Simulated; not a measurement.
# O8Se2Cr2, r2SCAN: a self-consistent calculation at fixed positions

Program: an electronic-structure code (development build), plane waves with its own PAW datasets. The cell is a known structure type with other elements put in, at an estimated volume. It was generated, and needn't be a real material.

## Input

Lengths are in Å, energies in eV and positions fractional. Keys for the starting density, mixing and convergence are left out.

```yaml
crystal:
  lattice:
    - [2.66065766, 4.04750224, 0.0]
    - [2.66065766, -4.04750224, 0.0]
    - [0.0, 0.0, -6.54248142]
  atoms:
    - { symbol: O, position: [0.25, 0.75, 0.95] }
    - { symbol: O, position: [0.75, 0.25, 0.45] }
    - { symbol: O, position: [0.75, 0.25, 0.05] }
    - { symbol: O, position: [0.25, 0.75, 0.55] }
    - { symbol: Se, position: [0.36, 0.64, 0.75] }
    - { symbol: Se, position: [0.64, 0.36, 0.25] }
    - { symbol: Cr, position: [0.0, 0.0, 0.0] }
    - { symbol: Cr, position: [0.0, 0.0, 0.5] }
    - { symbol: O, position: [0.73, 0.77, 0.75] }
    - { symbol: O, position: [0.27, 0.23, 0.25] }
    - { symbol: O, position: [0.77, 0.73, 0.25] }
    - { symbol: O, position: [0.23, 0.27, 0.75] }
kpoints:
  mp_grid: { grid: [4, 4, 3], shift: [0.5, 0.5, 0.0] }
magnetization:
  spin_polarized: false
scf:
  occupations: { method: fermi_dirac }
  lower_state_search: "off"
hamiltonian:
  pseudopotentials: { kind: paw }
  xc: r2scan
basis:
  ecutwfc: 500
```

## Result

- Free energy: -22257.1750 eV per cell, -1854.7646 eV per atom (its zero depends on the PAW datasets)
- Energy extrapolated to zero smearing: -22256.9007 eV per cell
- Valence electrons: 108
- k-points at the start of the run: 12
- Spin: not polarised

Electrons near each atom are the smooth valence density's integral over a sphere (radii in Å: O 0.95, Se 1.40, Cr 1.40). The spheres may overlap, only waves up to 11 Å⁻¹ are summed, and the values aren't ionic charges.

| Atom | Electrons |
|---|---|
| O 1 | 5.92 |
| O 2 | 5.92 |
| O 3 | 5.92 |
| O 4 | 5.92 |
| Se 5 | 18.80 |
| Se 6 | 18.80 |
| Cr 7 | 13.43 |
| Cr 8 | 13.43 |
| O 9 | 5.87 |
| O 10 | 5.87 |
| O 11 | 5.87 |
| O 12 | 5.87 |

Long-wave Fourier components of the smooth valence density, as its integral over the cell times exp(-iG·r), in electrons:

| h k l | d, Å | Re | Im |
|---|---|---|---|
| 0 1 0 | 4.447 | 6.40 | 0.00 |
| 1 0 0 | 4.447 | 6.40 | 0.00 |
| 1 -1 0 | 4.048 | 16.3 | 0.00 |
| 0 1 1 | 3.678 | -24.1 | 0.00 |
| 0 1 -1 | 3.678 | 24.1 | 0.00 |
| 1 0 1 | 3.678 | 24.1 | 0.00 |
| 1 0 -1 | 3.678 | -24.1 | 0.00 |
| 1 -1 1 | 3.442 | -26.9 | 0.00 |
| 1 -1 -1 | 3.442 | 26.9 | 0.00 |
| 0 0 2 | 3.271 | -5.96 | 0.00 |
| 1 1 0 | 2.661 | 36.6 | 0.00 |
| 0 1 2 | 2.635 | 29.5 | 0.00 |
| 0 1 -2 | 2.635 | 29.5 | 0.00 |
| 1 0 2 | 2.635 | 29.5 | 0.00 |

This state isn't known to be the ground state.
